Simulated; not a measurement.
# Cd12Lu4, PBEsol: a self-consistent calculation at fixed positions

Program: an electronic-structure code (development build), plane waves with its own PAW datasets. The cell is a slab in vacuum. It was generated, and needn't be a real material.

## Input

Lengths are in Å, energies in eV and positions fractional. Keys for the starting density, mixing and convergence are left out.

```yaml
crystal:
  lattice:
    - [4.696201, 0.0, 0.0]
    - [0.068723, -6.35787, 0.0]
    - [0.0, 0.0, 27.63324268]
  atoms:
    - { symbol: Cd, position: [0.704188, 0.907017, 0.40580898] }
    - { symbol: Cd, position: [0.66865, 0.505176, 0.61260511] }
    - { symbol: Cd, position: [0.182264, 0.522329, 0.48678205] }
    - { symbol: Cd, position: [0.127395, 0.129953, 0.69239947] }
    - { symbol: Cd, position: [0.245856, 0.162496, 0.36680438] }
    - { symbol: Cd, position: [0.156669, 0.775457, 0.57356056] }
    - { symbol: Cd, position: [0.738222, 0.638726, 0.31974372] }
    - { symbol: Cd, position: [0.680537, 0.249143, 0.5240936] }
    - { symbol: Lu, position: [0.703049, 0.394501, 0.41924417] }
    - { symbol: Lu, position: [0.654835, 0.996711, 0.62468553] }
    - { symbol: Lu, position: [0.203429, 0.021111, 0.4731178] }
    - { symbol: Lu, position: [0.126203, 0.616546, 0.67827141] }
    - { symbol: Cd, position: [0.758722, 0.143403, 0.30760053] }
    - { symbol: Cd, position: [0.672051, 0.759541, 0.51198057] }
    - { symbol: Cd, position: [0.224781, 0.659561, 0.38077186] }
    - { symbol: Cd, position: [0.159511, 0.268588, 0.58567359] }
kpoints:
  mp_grid: { grid: [4, 3, 1], shift: [0.0, 0.0, 0.0] }
magnetization:
  spin_polarized: false
scf:
  occupations: { method: methfessel_paxton, width: 0.2019 }
  lower_state_search: "off"
hamiltonian:
  pseudopotentials: { kind: paw }
  xc: pbesol
efield:
  axis: 3
  dipole_correction: true
  amplitude: -0.197
basis:
  ecutwfc: 420
```

## Result

- Free energy: -156653.5678 eV per cell, -9790.8480 eV per atom (its zero depends on the PAW datasets)
- Energy extrapolated to zero smearing: -156653.5708 eV per cell
- Valence electrons: 340
- k-points at the start of the run: 7
- Spin: not polarised

Electrons near each atom are the smooth valence density's integral over a sphere (radii in Å: Cd 1.40, Lu 1.40). The spheres may overlap, only waves up to 11 Å⁻¹ are summed, and the values aren't ionic charges.

| Atom | Electrons |
|---|---|
| Cd 1 | 18.90 |
| Cd 2 | 18.89 |
| Cd 3 | 18.89 |
| Cd 4 | 18.74 |
| Cd 5 | 18.83 |
| Cd 6 | 18.91 |
| Cd 7 | 18.69 |
| Cd 8 | 18.90 |
| Lu 9 | 22.87 |
| Lu 10 | 22.81 |
| Lu 11 | 22.87 |
| Lu 12 | 22.73 |
| Cd 13 | 18.66 |
| Cd 14 | 18.87 |
| Cd 15 | 18.84 |
| Cd 16 | 18.86 |

Long-wave Fourier components of the smooth valence density, as its integral over the cell times exp(-iG·r), in electrons:

| h k l | d, Å | Re | Im |
|---|---|---|---|
| 0 0 1 | 27.633 | -251 | 1.13 |
| 0 0 2 | 13.817 | 67.3 | -0.33 |
| 0 0 3 | 9.211 | 54.4 | -1.55 |
| 0 0 4 | 6.908 | -51.2 | 2.11 |
| 0 1 0 | 6.358 | 3.27 | -2.19 |
| 0 1 1 | 6.196 | -3.13 | -2.04 |
| 0 1 -1 | 6.196 | 1.75 | 0.55 |
| 0 1 2 | 5.776 | -0.82 | 5.14 |
| 0 1 -2 | 5.776 | -4.56 | 2.94 |
| 0 0 5 | 5.527 | -6.88 | -0.63 |
| 0 1 3 | 5.232 | 2.37 | -0.70 |
| 0 1 -3 | 5.232 | -0.20 | -1.09 |
| 1 0 0 | 4.696 | 14.4 | 7.81 |
| 0 1 4 | 4.678 | -0.15 | -4.06 |

This state isn't known to be the ground state.
